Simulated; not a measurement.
# LaSb, PBE with spin-orbit coupling: a self-consistent calculation at fixed positions

Program: an electronic-structure code (development build), plane waves with its own PAW datasets. The cell is a known structure type with other elements put in, at an estimated volume. It was generated, and needn't be a real material.

## Input

Lengths are in Å, energies in eV and positions fractional. Keys for the starting density, mixing and convergence are left out.

```yaml
crystal:
  lattice:
    - [0.0, 3.060665, 3.060665]
    - [3.060665, 0.0, 3.060665]
    - [3.060665, 3.060665, 0.0]
  atoms:
    - { symbol: La, position: [0.0, 0.0, 0.0] }
    - { symbol: Sb, position: [0.5, 0.5, 0.5] }
kpoints:
  mp_grid: { grid: [5, 5, 5], shift: [0.0, 0.0, 0.0] }
magnetization:
  noncollinear: true
  spin_orbit: true
scf:
  occupations: { method: fermi_dirac, width: 0.0608 }
hamiltonian:
  pseudopotentials: { kind: paw_fr }
  xc: pbe
basis:
  ecutwfc: 420
```

## Result

- Free energy: -12744.3337 eV per cell, -6372.1669 eV per atom (its zero depends on the PAW datasets)
- Energy extrapolated to zero smearing: -12744.3302 eV per cell
- Valence electrons: 26
- k-points at the start of the run: 10
- Spin: spinor wavefunctions, with every site's spin moment under 0.01 μB

Electrons near each atom are the smooth valence density's integral over a sphere (radii in Å: La 1.40, Sb 1.40). The spheres may overlap, only waves up to 11 Å⁻¹ are summed, and the values aren't ionic charges.

| Atom | Electrons |
|---|---|
| La 1 | 8.33 |
| Sb 2 | 13.42 |

Long-wave Fourier components of the smooth valence density, as its integral over the cell times exp(-iG·r), in electrons:

| h k l | d, Å | Re | Im |
|---|---|---|---|
| 0 0 1 | 3.534 | -5.01 | 0.00 |
| 0 1 0 | 3.534 | -5.01 | 0.00 |
| 1 0 0 | 3.534 | -5.01 | 0.00 |
| 1 1 1 | 3.534 | -5.01 | 0.00 |
| 0 1 1 | 3.061 | 13.2 | 0.00 |
| 1 0 1 | 3.061 | 13.2 | 0.00 |
| 1 1 0 | 3.061 | 13.2 | 0.00 |
| 0 1 -1 | 2.164 | 8.26 | 0.00 |
| 1 0 -1 | 2.164 | 8.26 | 0.00 |
| 1 1 2 | 2.164 | 8.26 | 0.00 |
| 1 2 1 | 2.164 | 8.26 | 0.00 |
| 1 -1 0 | 2.164 | 8.26 | 0.00 |
| 2 1 1 | 2.164 | 8.26 | 0.00 |
| 0 1 2 | 1.846 | -4.20 | 0.00 |

This state isn't known to be the ground state.
